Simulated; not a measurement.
# LiC4H12, r2SCAN: a self-consistent calculation at fixed positions

Program: an electronic-structure code (development build), plane waves with its own PAW datasets. The system is an isolated atom, molecule or cluster in a periodic box.

## Input

Lengths are in Å, energies in eV and positions fractional. Keys for the starting density, mixing and convergence are left out.

```yaml
crystal:
  lattice:
    - [15.679855, 0.0, 0.0]
    - [0.0, 15.679855, 0.0]
    - [0.0, 0.0, 15.679855]
  atoms:
    - { symbol: Li, position: [0.5, 0.5, 0.5] }
    - { symbol: C, position: [0.567876258, 0.567876258, 0.567876258] }
    - { symbol: H, position: [0.554330865, 0.554330865, 0.634700744] }
    - { symbol: H, position: [0.634700744, 0.554330865, 0.554330865] }
    - { symbol: H, position: [0.554330865, 0.634700744, 0.554330865] }
    - { symbol: C, position: [0.567876258, 0.432123742, 0.432123742] }
    - { symbol: H, position: [0.607910785, 0.392089215, 0.472459095] }
    - { symbol: H, position: [0.527540905, 0.392089215, 0.392089215] }
    - { symbol: H, position: [0.607910785, 0.472459095, 0.392089215] }
    - { symbol: C, position: [0.432123742, 0.567876258, 0.432123742] }
    - { symbol: H, position: [0.392089215, 0.607910785, 0.472459095] }
    - { symbol: H, position: [0.472459095, 0.607910785, 0.392089215] }
    - { symbol: H, position: [0.392089215, 0.527540905, 0.392089215] }
    - { symbol: C, position: [0.432123742, 0.432123742, 0.567876258] }
    - { symbol: H, position: [0.445669135, 0.445669135, 0.634700744] }
    - { symbol: H, position: [0.365299256, 0.445669135, 0.554330865] }
    - { symbol: H, position: [0.445669135, 0.365299256, 0.554330865] }
kpoints:
  mp_grid: { grid: [1, 1, 1], shift: [0.0, 0.0, 0.0] }
magnetization:
  spin_polarized: true
scf:
  occupations: { method: cold, width: 0.1073 }
hamiltonian:
  pseudopotentials: { kind: paw }
  xc: r2scan
basis:
  ecutwfc: 500
```

## Result

- Free energy: -1398.4614 eV per cell, -82.2624 eV per atom (its zero depends on the PAW datasets)
- Energy extrapolated to zero smearing: -1398.4614 eV per cell
- Valence electrons: 31
- k-points at the start of the run: 1
- Spin: collinear
- Total spin moment of the cell: about 3.0 μB

Electrons near each atom are the smooth valence density's integral over a sphere (radii in Å: Li 1.40, C 1.06, H 0.66). The spheres may overlap, only waves up to 11 Å⁻¹ are summed, and the values aren't ionic charges. The spin moments are the program's own, from other spheres that don't overlap.

| Atom | Electrons | Spin moment, μB |
|---|---|---|
| Li 1 | 4.36 | 0.13 |
| C 2 | 4.30 | 0.15 |
| H 3 | 0.87 | 0.00 |
| H 4 | 0.87 | 0.00 |
| H 5 | 0.87 | 0.00 |
| C 6 | 4.30 | 0.15 |
| H 7 | 0.87 | 0.00 |
| H 8 | 0.87 | 0.00 |
| H 9 | 0.87 | 0.00 |
| C 10 | 4.30 | 0.15 |
| H 11 | 0.87 | 0.00 |
| H 12 | 0.87 | 0.00 |
| H 13 | 0.87 | 0.00 |
| C 14 | 4.30 | 0.15 |
| H 15 | 0.87 | 0.00 |
| H 16 | 0.87 | 0.00 |
| H 17 | 0.87 | 0.00 |

Long-wave Fourier components of the smooth valence density, as its integral over the cell times exp(-iG·r), in electrons:

| h k l | d, Å | Re | Im |
|---|---|---|---|
| 0 0 1 | 15.680 | -27.2 | -0.01 |
| 0 1 0 | 15.680 | -27.2 | 0.00 |
| 1 0 0 | 15.680 | -27.2 | 0.00 |
| 0 1 1 | 11.087 | 23.9 | 0.00 |
| 0 1 -1 | 11.087 | 23.9 | 0.00 |
| 1 0 1 | 11.087 | 23.9 | 0.00 |
| 1 0 -1 | 11.087 | 23.9 | 0.00 |
| 1 1 0 | 11.087 | 23.9 | 0.00 |
| 1 -1 0 | 11.087 | 23.9 | 0.00 |
| 1 1 1 | 9.053 | -21.0 | -1.94 |
| 1 1 -1 | 9.053 | -21.0 | 1.94 |
| 1 -1 1 | 9.053 | -21.0 | 1.99 |
| 1 -1 -1 | 9.053 | -21.0 | -1.99 |
| 0 0 2 | 7.840 | 17.8 | 0.06 |

This state isn't known to be the ground state.
